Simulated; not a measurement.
# GeLiAl, PBE: a self-consistent calculation at fixed positions

Program: an electronic-structure code (development build), plane waves with its own PAW datasets. The cell is a slab in vacuum. It was generated, and needn't be a real material.

## Input

Lengths are in Å, energies in eV and positions fractional. Keys for the starting density, mixing and convergence are left out.

```yaml
crystal:
  lattice:
    - [4.258265, 0.0, 0.0]
    - [2.055934, 3.635998, 0.0]
    - [0.0, 0.0, 19.00966256]
  atoms:
    - { symbol: Ge, position: [0.827757, 0.712202, 0.55285898] }
    - { symbol: Li, position: [0.743263, 0.811119, 0.44714103] }
    - { symbol: Al, position: [0.426931, 0.468509, 0.53073967] }
kpoints:
  mp_grid: { grid: [5, 5, 1], shift: [0.5, 0.5, 0.0] }
magnetization:
  spin_polarized: false
scf:
  occupations: { method: gaussian, width: 0.2001 }
  lower_state_search: "off"
hamiltonian:
  pseudopotentials: { kind: paw }
  xc: pbe
efield:
  axis: 3
  dipole_correction: true
basis:
  ecutwfc: 420
```

## Result

- Free energy: -5035.2883 eV per cell, -1678.4294 eV per atom (its zero depends on the PAW datasets)
- Energy extrapolated to zero smearing: -5035.2809 eV per cell
- Valence electrons: 20
- k-points at the start of the run: 13
- Spin: not polarised

Electrons near each atom are the smooth valence density's integral over a sphere (radii in Å: Ge 1.40, Li 1.40, Al 1.40). The spheres may overlap, only waves up to 11 Å⁻¹ are summed, and the values aren't ionic charges.

| Atom | Electrons |
|---|---|
| Ge 1 | 13.13 |
| Li 2 | 2.93 |
| Al 3 | 2.10 |

Long-wave Fourier components of the smooth valence density, as the integral over the cell of the density times exp(-iG·r), in electrons:

| h k l | d, Å | Re | Im |
|---|---|---|---|
| 0 0 1 | 19.010 | -18.7 | 4.17 |
| 0 0 2 | 9.505 | 15.2 | -7.58 |
| 0 0 3 | 6.337 | -10.2 | 9.68 |
| 0 0 4 | 4.752 | 4.77 | -10.3 |
| 0 0 5 | 3.802 | 0.26 | 9.57 |
| 1 0 0 | 3.707 | 4.20 | 11.1 |
| 1 1 0 | 3.642 | -11.5 | 3.89 |
| 1 0 1 | 3.638 | -6.31 | -8.92 |
| 1 0 -1 | 3.638 | -1.55 | -12.0 |
| 0 1 0 | 3.636 | -2.72 | 12.0 |
| 1 1 1 | 3.577 | 10.1 | -6.30 |
| 1 1 -1 | 3.577 | 11.6 | -1.00 |
| 0 1 1 | 3.571 | -0.21 | -12.5 |
| 0 1 -1 | 3.571 | 5.30 | -10.1 |

This state isn't known to be the ground state.
